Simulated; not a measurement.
# OsNi2Hf, PBE: a self-consistent calculation at fixed positions

Program: an electronic-structure code (development build), plane waves with its own PAW datasets. The cell is a known structure type with other elements put in, then strained and with its atoms displaced. It was generated, and needn't be a real material.

## Input

Lengths are in Å, energies in eV and positions fractional. Keys for the starting density, mixing and convergence are left out.

```yaml
crystal:
  lattice:
    - [-0.05651, 2.946932, 2.958834]
    - [2.839234, 0.020839, 2.881485]
    - [2.905273, 2.935623, -0.045201]
  atoms:
    - { symbol: Os, position: [0.006537, 0.986075, 0.019146] }
    - { symbol: Ni, position: [0.264508, 0.24521, 0.262523] }
    - { symbol: Ni, position: [0.773856, 0.741235, 0.743644] }
    - { symbol: Hf, position: [0.499807, 0.501163, 0.513657] }
kpoints:
  mp_grid: { grid: [5, 5, 5], shift: [0.5, 0.5, 0.0] }
magnetization:
  spin_polarized: false
scf:
  occupations: { method: fermi_dirac }
  lower_state_search: "off"
hamiltonian:
  pseudopotentials: { kind: paw }
  xc: pbe
basis:
  ecutwfc: 420
```

## Result

- Free energy: -38785.1156 eV per cell, -9696.2789 eV per atom (its zero depends on the PAW datasets)
- Energy extrapolated to zero smearing: -38785.0259 eV per cell
- Valence electrons: 78
- k-points at the start of the run: 63
- Spin: not polarised

Electrons near each atom are the smooth valence density's integral over a sphere (radii in Å: Os 1.40, Ni 1.38, Hf 1.40). The spheres may overlap, only waves up to 11 Å⁻¹ are summed, and the values aren't ionic charges.

| Atom | Electrons |
|---|---|
| Os 1 | 15.24 |
| Ni 2 | 18.37 |
| Ni 3 | 18.36 |
| Hf 4 | 24.59 |

Long-wave Fourier components of the smooth valence density, as its integral over the cell times exp(-iG·r), in electrons:

| h k l | d, Å | Re | Im |
|---|---|---|---|
| 1 0 0 | 3.432 | -7.77 | -0.56 |
| 0 0 1 | 3.415 | -10.3 | 0.42 |
| 1 1 1 | 3.345 | -7.29 | 0.85 |
| 0 1 0 | 3.313 | -8.92 | 1.01 |
| 1 1 0 | 2.941 | -0.81 | 2.43 |
| 1 0 1 | 2.931 | -0.81 | 0.88 |
| 0 1 1 | 2.899 | -1.01 | -2.51 |
| 1 0 -1 | 2.109 | 40.0 | -0.64 |
| 2 1 1 | 2.087 | 39.2 | -6.46 |
| 1 1 2 | 2.065 | 38.8 | -5.74 |
| 0 1 -1 | 2.064 | 39.2 | 3.42 |
| 1 -1 0 | 2.057 | 38.9 | -4.06 |
| 1 2 1 | 2.022 | 38.4 | -2.29 |
| 2 1 0 | 1.796 | -7.34 | 0.26 |

This state isn't known to be the ground state.
